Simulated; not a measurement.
# Cu2Pt2SnTaO3, PBE: a self-consistent calculation at fixed positions

Program: an electronic-structure code (development build), plane waves with its own PAW datasets. The cell is a stack of two films. It was generated, and needn't be a real material.

## Input

Lengths are in Å, energies in eV and positions fractional. Keys for the starting density, mixing and convergence are left out.

```yaml
crystal:
  lattice:
    - [3.918657, 0.026922, 0.026902]
    - [0.045121, 3.974066, -0.006716]
    - [0.08334, -0.021192, 12.240446]
  atoms:
    - { symbol: Cu, position: [0.95898, 0.197454, 0.077643] }
    - { symbol: Cu, position: [0.931367, 0.171729, 0.395208] }
    - { symbol: Pt, position: [0.484147, 0.665345, 0.237458] }
    - { symbol: Pt, position: [0.446138, 0.646967, 0.544511] }
    - { symbol: Sn, position: [0.954352, 0.836278, 0.741502] }
    - { symbol: Ta, position: [0.467104, 0.312354, 0.922539] }
    - { symbol: O, position: [0.452009, 0.314864, 0.750541] }
    - { symbol: O, position: [0.959956, 0.319885, 0.920339] }
    - { symbol: O, position: [0.458426, 0.860542, 0.917934] }
kpoints:
  mp_grid: { grid: [5, 5, 2], shift: [0.5, 0.5, 0.5] }
magnetization:
  spin_polarized: true
  magnetic_field: 5.09
scf:
  occupations: { method: gaussian, width: 0.0272 }
hamiltonian:
  pseudopotentials: { kind: paw }
  xc: pbe
basis:
  ecutwfc: 420
```

## Result

- Free energy: -55948.6943 eV per cell, -6216.5216 eV per atom (its zero depends on the PAW datasets)
- Energy extrapolated to zero smearing: -55948.6938 eV per cell
- Valence electrons: 119
- k-points at the start of the run: 25
- Spin: collinear
- Total spin moment of the cell: about 0.1 μB

Electrons near each atom are the smooth valence density's integral over a sphere (radii in Å: Cu 1.40, Pt 1.40, Sn 1.40, Ta 1.40, O 0.95). The spheres may overlap, only waves up to 11 Å⁻¹ are summed, and the values aren't ionic charges. The spin moments are the program's own, from other spheres that don't overlap.

| Atom | Electrons | Spin moment, μB |
|---|---|---|
| Cu 1 | 18.24 | 0.00 |
| Cu 2 | 17.79 | 0.00 |
| Pt 3 | 16.42 | 0.06 |
| Pt 4 | 16.51 | 0.03 |
| Sn 5 | 11.87 | 0.00 |
| Ta 6 | 11.89 | 0.00 |
| O 7 | 5.50 | 0.00 |
| O 8 | 5.82 | 0.00 |
| O 9 | 5.80 | 0.00 |

Long-wave Fourier components of the smooth valence density, as its integral over the cell times exp(-iG·r), in electrons:

| h k l | d, Å | Re | Im |
|---|---|---|---|
| 0 0 1 | 12.239 | 6.78 | -1.96 |
| 0 0 2 | 6.120 | 6.51 | 8.56 |
| 0 0 3 | 4.080 | -1.28 | -4.04 |
| 0 1 0 | 3.974 | -1.00 | -11.9 |
| 1 0 0 | 3.918 | 0.72 | 4.58 |
| 0 1 -1 | 3.783 | 10.7 | -18.4 |
| 0 1 1 | 3.776 | -3.54 | -19.3 |
| 1 0 1 | 3.746 | 10.9 | -5.22 |
| 1 0 -1 | 3.716 | -0.03 | 6.67 |
| 0 1 -2 | 3.338 | -13.8 | -26.6 |
| 0 1 2 | 3.327 | 15.3 | -14.9 |
| 1 0 2 | 3.320 | 2.55 | 1.98 |
| 1 0 -2 | 3.279 | 9.91 | -2.49 |
| 0 0 4 | 3.060 | 3.06 | 2.81 |

This state isn't known to be the ground state.
